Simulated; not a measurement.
# Ag6Se4Rb2, PBE: a self-consistent calculation at fixed positions

Program: an electronic-structure code (development build), plane waves with its own PAW datasets. The cell is strained, with displaced atoms. It was generated, and needn't be a real material.

## Input

Lengths are in Å, energies in eV and positions fractional. Keys for the starting density, mixing and convergence are left out.

```yaml
crystal:
  lattice:
    - [0.014796, 4.46703, 0.00088]
    - [8.435639, -2.205558, 0.068335]
    - [3.57313, 0.010437, -8.072932]
  atoms:
    - { symbol: Ag, position: [0.07485, 0.098348, 0.617833] }
    - { symbol: Ag, position: [0.912329, 0.876606, 0.401969] }
    - { symbol: Se, position: [0.515278, 0.017828, 0.818903] }
    - { symbol: Se, position: [0.489099, 0.964967, 0.233694] }
    - { symbol: Ag, position: [0.585205, 0.186484, 0.338048] }
    - { symbol: Ag, position: [0.393183, 0.814277, 0.662897] }
    - { symbol: Ag, position: [0.71202, 0.394155, 0.560182] }
    - { symbol: Ag, position: [0.330578, 0.632777, 0.42167] }
    - { symbol: Se, position: [0.174547, 0.390423, 0.305372] }
    - { symbol: Se, position: [0.826606, 0.585827, 0.699197] }
    - { symbol: Rb, position: [0.163701, 0.279074, 0.936982] }
    - { symbol: Rb, position: [0.846296, 0.724314, 0.032405] }
kpoints:
  mp_grid: { grid: [4, 3, 3], shift: [0.5, 0.5, 0.0] }
magnetization:
  spin_polarized: false
scf:
  occupations: { method: fermi_dirac }
  lower_state_search: "off"
hamiltonian:
  pseudopotentials: { kind: paw }
  xc: pbe
basis:
  ecutwfc: 420
```

## Result

- Free energy: -73958.8080 eV per cell, -6163.2340 eV per atom (its zero depends on the PAW datasets)
- Energy extrapolated to zero smearing: -73958.8059 eV per cell
- Valence electrons: 196
- k-points at the start of the run: 18
- Spin: not polarised

Electrons near each atom are the smooth valence density's integral over a sphere (radii in Å: Ag 1.40, Se 1.40, Rb 1.40). The spheres may overlap, only waves up to 11 Å⁻¹ are summed, and the values aren't ionic charges.

| Atom | Electrons |
|---|---|
| Ag 1 | 17.93 |
| Ag 2 | 18.06 |
| Se 3 | 14.97 |
| Se 4 | 15.14 |
| Ag 5 | 18.07 |
| Ag 6 | 17.98 |
| Ag 7 | 18.05 |
| Ag 8 | 18.04 |
| Se 9 | 14.94 |
| Se 10 | 15.05 |
| Rb 11 | 7.46 |
| Rb 12 | 7.47 |

Long-wave Fourier components of the smooth valence density, as its integral over the cell times exp(-iG·r), in electrons:

| h k l | d, Å | Re | Im |
|---|---|---|---|
| 0 0 1 | 8.102 | -65.8 | 0.24 |
| 0 1 0 | 7.748 | 17.6 | 4.11 |
| 0 1 1 | 7.210 | -2.02 | -2.54 |
| 0 1 -1 | 4.738 | 17.8 | -3.01 |
| 0 1 2 | 4.373 | -13.3 | 7.22 |
| 1 0 0 | 4.299 | -17.2 | 0.96 |
| 1 -1 0 | 4.285 | -20.8 | -1.10 |
| 0 2 1 | 4.205 | 15.3 | 4.18 |
| 0 0 2 | 4.051 | -20.0 | 11.0 |
| 1 0 1 | 3.983 | -11.0 | 4.68 |
| 1 -1 -1 | 3.973 | -18.0 | 1.27 |
| 0 2 0 | 3.874 | 8.57 | 4.55 |
| 1 0 -1 | 3.636 | 5.86 | -7.70 |
| 1 -1 1 | 3.626 | 17.6 | 2.02 |

This state isn't known to be the ground state.
